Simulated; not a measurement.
# NiRu3N, r2SCAN: a self-consistent calculation at fixed positions

Program: an electronic-structure code (development build), plane waves with its own PAW datasets. The cell is a known structure type with other elements put in, then strained and with its atoms displaced. It was generated, and needn't be a real material.

## Input

Lengths are in Å, energies in eV and positions fractional. Keys for the starting density, mixing and convergence are left out.

```yaml
crystal:
  lattice:
    - [3.777417, -0.002793, 0.053241]
    - [-0.002793, 3.672343, 0.065359]
    - [0.053241, 0.065359, 3.663677]
  atoms:
    - { symbol: Ni, position: [0.998837, 0.991496, 0.022488] }
    - { symbol: Ru, position: [0.989138, 0.515847, 0.483668] }
    - { symbol: Ru, position: [0.505097, 0.006731, 0.506502] }
    - { symbol: Ru, position: [0.50128, 0.485274, 0.007237] }
    - { symbol: "N", position: [0.502109, 0.490969, 0.518305] }
kpoints:
  mp_grid: { grid: [5, 5, 5], shift: [0.5, 0.5, 0.5] }
magnetization:
  spin_polarized: false
scf:
  occupations: { method: fermi_dirac }
  lower_state_search: "off"
hamiltonian:
  pseudopotentials: { kind: paw }
  xc: r2scan
basis:
  ecutwfc: 500
```

## Result

- Free energy: -23898.0774 eV per cell, -4779.6155 eV per atom (its zero depends on the PAW datasets)
- Energy extrapolated to zero smearing: -23897.9974 eV per cell
- Valence electrons: 71
- k-points at the start of the run: 63
- Spin: not polarised

Electrons near each atom are the smooth valence density's integral over a sphere (radii in Å: Ni 1.38, Ru 1.40, N 1.02). The spheres may overlap, only waves up to 11 Å⁻¹ are summed, and the values aren't ionic charges.

| Atom | Electrons |
|---|---|
| Ni 1 | 18.17 |
| Ru 2 | 16.24 |
| Ru 3 | 16.48 |
| Ru 4 | 16.48 |
| N 5 | 6.08 |

Long-wave Fourier components of the smooth valence density, as its integral over the cell times exp(-iG·r), in electrons:

| h k l | d, Å | Re | Im |
|---|---|---|---|
| 1 0 0 | 3.776 | -0.26 | 1.42 |
| 0 1 0 | 3.671 | -0.04 | 0.17 |
| 0 0 1 | 3.661 | -0.17 | -2.88 |
| 1 0 1 | 2.667 | 7.14 | -3.76 |
| 0 1 1 | 2.639 | 7.14 | -0.95 |
| 1 -1 0 | 2.635 | 7.21 | -3.19 |
| 1 1 0 | 2.629 | 7.12 | 2.52 |
| 1 0 -1 | 2.592 | 7.00 | 2.21 |
| 0 1 -1 | 2.547 | 6.76 | 0.18 |
| 1 1 1 | 2.183 | 28.6 | -0.76 |
| 1 -1 -1 | 2.144 | 28.0 | 1.36 |
| 1 -1 1 | 2.133 | 27.4 | -1.02 |
| 1 1 -1 | 2.091 | 26.9 | 1.58 |
| 2 0 0 | 1.888 | 27.5 | 0.41 |

This state isn't known to be the ground state.
